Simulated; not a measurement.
# OCoBa3, ωPBEh: a self-consistent calculation at fixed positions

Program: an electronic-structure code (development build), plane waves with its own PAW datasets. The cell is a known structure type with other elements put in, at an estimated volume. It was generated, and needn't be a real material.

## Input

Lengths are in Å, energies in eV and positions fractional. Keys for the starting density, mixing and convergence are left out.

```yaml
crystal:
  lattice:
    - [5.27972065, 0.0, 0.0]
    - [0.0, 5.27972065, 0.0]
    - [0.0, 0.0, 5.27972065]
  atoms:
    - { symbol: O, position: [0.5, 0.5, 0.5] }
    - { symbol: Co, position: [0.0, 0.0, 0.0], spin: 3.0 }
    - { symbol: Ba, position: [0.0, 0.5, 0.5] }
    - { symbol: Ba, position: [0.5, 0.0, 0.5] }
    - { symbol: Ba, position: [0.5, 0.5, 0.0] }
kpoints:
  mp_grid: { grid: [2, 2, 2], shift: [0, 0, 0] }
magnetization:
  spin_polarized: true
scf:
  occupations: { method: fermi_dirac }
hamiltonian:
  pseudopotentials: { kind: paw }
  xc: wpbeh
basis:
  ecutwfc: 420
```

## Result

The hybrid ran on the mesh above. Its free energy and density were then corrected to a 4×4×4 mesh, by adding the change that a PBE run showed between the two meshes.

- Free energy: -23544.0875 eV per cell, -4708.8175 eV per atom (its zero depends on the PAW datasets)
- Valence electrons: 53
- k-points at the start of the run: 4
- Spin: collinear
- Total spin moment of the cell: about 1.7 μB

Electrons near each atom are the smooth valence density's integral over a sphere (radii in Å: O 0.95, Co 1.39, Ba 1.40). The spheres may overlap, only waves up to 11 Å⁻¹ are summed, and the values aren't ionic charges. The spin moments are the program's own, from other spheres that don't overlap.

| Atom | Electrons | Spin moment, μB |
|---|---|---|
| O 1 | 5.68 | 0.00 |
| Co 2 | 16.01 | 2.07 |
| Ba 3 | 7.44 | -0.02 |
| Ba 4 | 7.44 | -0.02 |
| Ba 5 | 7.44 | -0.02 |

Long-wave Fourier components of the smooth valence density, as its integral over the cell times exp(-iG·r), in electrons:

| h k l | d, Å | Re | Im |
|---|---|---|---|
| 0 0 1 | 5.280 | 3.10 | 0.00 |
| 0 1 0 | 5.280 | 3.10 | 0.00 |
| 1 0 0 | 5.280 | 3.10 | 0.00 |
| 0 1 1 | 3.733 | 14.3 | 0.00 |
| 0 1 -1 | 3.733 | 14.3 | 0.00 |
| 1 0 1 | 3.733 | 14.3 | 0.00 |
| 1 0 -1 | 3.733 | 14.3 | 0.00 |
| 1 1 0 | 3.733 | 14.3 | 0.00 |
| 1 -1 0 | 3.733 | 14.3 | 0.00 |
| 1 1 1 | 3.048 | 18.4 | 0.00 |
| 1 1 -1 | 3.048 | 18.4 | 0.00 |
| 1 -1 1 | 3.048 | 18.4 | 0.00 |
| 1 -1 -1 | 3.048 | 18.4 | 0.00 |
| 0 0 2 | 2.640 | 23.8 | 0.00 |

This state isn't known to be the ground state. A hybrid can settle in a wrong state on a partly filled d or f shell, so these values are doubtful.
